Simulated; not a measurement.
# Si2Se4Hg, r2SCAN: a self-consistent calculation at fixed positions

Program: an electronic-structure code (development build), plane waves with its own PAW datasets. The cell is a known structure type with other elements put in, at an estimated volume. It was generated, and needn't be a real material.

## Input

Lengths are in Å, energies in eV and positions fractional. Keys for the starting density, mixing and convergence are left out.

```yaml
crystal:
  lattice:
    - [0.0, 5.609979, 0.0]
    - [5.609979, 0.0, 0.0]
    - [2.80499, 2.80499, -5.290951]
  atoms:
    - { symbol: Si, position: [0.75, 0.25, 0.5] }
    - { symbol: Se, position: [0.375, 0.375, 0.75] }
    - { symbol: Se, position: [0.625, 0.125, 0.25] }
    - { symbol: Se, position: [0.875, 0.875, 0.75] }
    - { symbol: Se, position: [0.125, 0.625, 0.25] }
    - { symbol: Si, position: [0.5, 0.5, 0.0] }
    - { symbol: Hg, position: [0.0, 0.0, 0.0] }
kpoints:
  mp_grid: { grid: [4, 4, 4], shift: [0.0, 0.0, 0.0] }
magnetization:
  spin_polarized: false
scf:
  occupations: { method: gaussian, width: 0.0155 }
  lower_state_search: "off"
hamiltonian:
  pseudopotentials: { kind: paw }
  xc: r2scan
basis:
  ecutwfc: 500
```

## Result

- Free energy: -37016.7052 eV per cell, -5288.1007 eV per atom (its zero depends on the PAW datasets)
- Energy extrapolated to zero smearing: -37016.7052 eV per cell
- Valence electrons: 92
- k-points at the start of the run: 14
- Spin: not polarised

Electrons near each atom are the smooth valence density's integral over a sphere (radii in Å: Si 1.40, Se 1.40, Hg 1.40). The spheres may overlap, only waves up to 11 Å⁻¹ are summed, and the values aren't ionic charges.

| Atom | Electrons |
|---|---|
| Si 1 | 3.35 |
| Se 2 | 15.26 |
| Se 3 | 15.26 |
| Se 4 | 15.26 |
| Se 5 | 15.26 |
| Si 6 | 3.39 |
| Hg 7 | 19.07 |

Long-wave Fourier components of the smooth valence density, as its integral over the cell times exp(-iG·r), in electrons:

| h k l | d, Å | Re | Im |
|---|---|---|---|
| 0 0 1 | 5.291 | 16.8 | 0.00 |
| 0 1 0 | 4.957 | 14.1 | -2.32 |
| 0 1 1 | 4.957 | 14.1 | 2.32 |
| 1 0 0 | 4.957 | 14.1 | 2.32 |
| 1 0 1 | 4.957 | 14.1 | -2.32 |
| 1 1 1 | 3.967 | 15.0 | 0.00 |
| 1 -1 0 | 3.967 | 15.0 | 0.00 |
| 1 1 2 | 3.174 | 15.4 | -45.1 |
| 1 -1 1 | 3.174 | 15.4 | 45.1 |
| 1 -1 -1 | 3.174 | 15.4 | -45.1 |
| 1 1 0 | 3.174 | 15.4 | 45.1 |
| 0 1 2 | 2.986 | 11.5 | -0.80 |
| 0 1 -1 | 2.986 | 11.5 | 0.80 |
| 1 0 2 | 2.986 | 11.5 | 0.80 |

This state isn't known to be the ground state.
